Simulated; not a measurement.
# K2ClBrO4, HSE06: a self-consistent calculation at fixed positions

Program: an electronic-structure code (development build), plane waves with its own PAW datasets. The cell is a crystal's, with a point defect. It was generated, and needn't be a real material.

## Input

Lengths are in Å, energies in eV and positions fractional. Keys for the starting density, mixing and convergence are left out.

```yaml
crystal:
  lattice:
    - [3.199043, 3.230243, -0.059672]
    - [3.122961, -3.156965, 0.023221]
    - [0.043752, 0.095831, -7.414648]
  atoms:
    - { symbol: K, position: [0.988686, 0.016178, 0.003654] }
    - { symbol: K, position: [0.015769, 0.009908, 0.49886] }
    - { symbol: Cl, position: [0.472211, 0.517243, 0.752046] }
    - { symbol: Br, position: [0.533294, 0.46617, 0.255384] }
    - { symbol: O, position: [0.122413, 0.477301, 0.745067] }
    - { symbol: O, position: [0.878637, 0.538258, 0.252869] }
    - { symbol: O, position: [0.488148, 0.104499, 0.252632] }
    - { symbol: O, position: [0.53739, 0.874625, 0.757134] }
kpoints:
  mp_grid: { grid: [2, 2, 1], shift: [0, 0, 0] }
magnetization:
  spin_polarized: false
scf:
  occupations: { method: fermi_dirac }
hamiltonian:
  pseudopotentials: { kind: paw }
  xc: hse06
total_charge: -1
basis:
  ecutwfc: 420
```

## Result

The hybrid ran on the mesh above. Its free energy and density were then corrected to a 4×4×3 mesh, by adding the change that a PBE run showed between the two meshes.

- Free energy: -9197.7034 eV per cell, -1149.7129 eV per atom (its zero depends on the PAW datasets)
- Valence electrons: 57
- k-points at the start of the run: 4
- Spin: not polarised

Electrons near each atom are the smooth valence density's integral over a sphere (radii in Å: K 1.40, Cl 1.28, Br 1.40, O 0.95). The spheres may overlap, only waves up to 11 Å⁻¹ are summed, and the values aren't ionic charges.

| Atom | Electrons |
|---|---|
| K 1 | 7.85 |
| K 2 | 7.85 |
| Cl 3 | 7.30 |
| Br 4 | 8.07 |
| O 5 | 5.78 |
| O 6 | 5.90 |
| O 7 | 5.87 |
| O 8 | 5.76 |

Long-wave Fourier components of the smooth valence density, as its integral over the cell times exp(-iG·r), in electrons:

| h k l | d, Å | Re | Im |
|---|---|---|---|
| 0 0 1 | 7.412 | -0.24 | 0.05 |
| 1 0 0 | 4.545 | 0.96 | 0.70 |
| 0 1 0 | 4.440 | 1.46 | -0.42 |
| 1 0 1 | 3.921 | 6.73 | 0.48 |
| 1 0 -1 | 3.830 | -7.13 | 1.75 |
| 0 1 -1 | 3.826 | 6.27 | 1.33 |
| 0 1 1 | 3.792 | -5.45 | -1.32 |
| 0 0 2 | 3.706 | -15.9 | 0.65 |
| 1 -1 0 | 3.192 | 5.52 | 1.07 |
| 1 1 0 | 3.160 | 1.15 | -0.19 |
| 1 -1 1 | 2.960 | -15.7 | 2.56 |
| 1 1 1 | 2.919 | -0.20 | 1.13 |
| 1 0 2 | 2.910 | 17.1 | -1.81 |
| 1 -1 -1 | 2.905 | 15.4 | -0.05 |

This state isn't known to be the ground state.
